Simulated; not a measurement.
# Ba2YbReO6, PBE: a self-consistent calculation at fixed positions

Program: an electronic-structure code (development build), plane waves with its own PAW datasets. The cell is strained, with displaced atoms. It was generated, and needn't be a real material.

## Input

Lengths are in Å, energies in eV and positions fractional. Keys for the starting density, mixing and convergence are left out.

```yaml
crystal:
  lattice:
    - [-0.123123, 4.087568, 4.354625]
    - [4.244158, 0.005996, 4.225506]
    - [4.264539, 3.97883, -0.014385]
  atoms:
    - { symbol: Ba, position: [0.244836, 0.257677, 0.230744] }
    - { symbol: Ba, position: [0.75483, 0.773403, 0.723356] }
    - { symbol: Yb, position: [0.525891, 0.507696, 0.470544] }
    - { symbol: Re, position: [0.026297, 0.980618, 0.010759] }
    - { symbol: O, position: [0.754326, 0.214633, 0.246349] }
    - { symbol: O, position: [0.248002, 0.770104, 0.213326] }
    - { symbol: O, position: [0.265558, 0.7276, 0.751309] }
    - { symbol: O, position: [0.731379, 0.280872, 0.744099] }
    - { symbol: O, position: [0.216073, 0.248192, 0.736224] }
    - { symbol: O, position: [0.773741, 0.741359, 0.252955] }
kpoints:
  mp_grid: { grid: [4, 4, 4], shift: [0.5, 0.5, 0.0] }
magnetization:
  spin_polarized: false
scf:
  occupations: { method: fermi_dirac }
  lower_state_search: "off"
hamiltonian:
  pseudopotentials: { kind: paw }
  xc: pbe
basis:
  ecutwfc: 420
```

## Result

- Free energy: -39975.1146 eV per cell, -3997.5115 eV per atom (its zero depends on the PAW datasets)
- Energy extrapolated to zero smearing: -39974.9999 eV per cell
- Valence electrons: 95
- k-points at the start of the run: 32
- Spin: not polarised

Electrons near each atom are the smooth valence density's integral over a sphere (radii in Å: Ba 1.40, Yb 1.40, Re 1.40, O 0.95). The spheres may overlap, only waves up to 11 Å⁻¹ are summed, and the values aren't ionic charges.

| Atom | Electrons |
|---|---|
| Ba 1 | 7.37 |
| Ba 2 | 7.37 |
| Yb 3 | 22.71 |
| Re 4 | 14.25 |
| O 5 | 5.66 |
| O 6 | 5.89 |
| O 7 | 5.62 |
| O 8 | 5.70 |
| O 9 | 5.64 |
| O 10 | 5.68 |

Long-wave Fourier components of the smooth valence density, as the integral over the cell of the density times exp(-iG·r), in electrons:

| h k l | d, Å | Re | Im |
|---|---|---|---|
| 1 0 0 | 4.997 | -7.28 | 1.59 |
| 0 0 1 | 4.823 | -8.17 | -4.22 |
| 1 1 1 | 4.811 | -5.47 | -0.18 |
| 0 1 0 | 4.801 | -8.46 | 2.31 |
| 0 1 1 | 4.313 | 29.3 | 1.11 |
| 1 1 0 | 4.294 | 29.1 | -3.87 |
| 1 0 1 | 4.028 | 28.9 | -5.44 |
| 1 0 -1 | 3.094 | 21.8 | -7.52 |
| 1 2 1 | 2.994 | 22.7 | -6.45 |
| 1 -1 0 | 2.980 | 22.0 | -3.31 |
| 2 1 1 | 2.978 | 22.2 | -6.37 |
| 1 1 2 | 2.909 | 21.0 | 0.88 |
| 0 1 -1 | 2.899 | 20.9 | 0.30 |
| 1 -1 -1 | 2.631 | -8.10 | 2.83 |

This state isn't known to be the ground state.
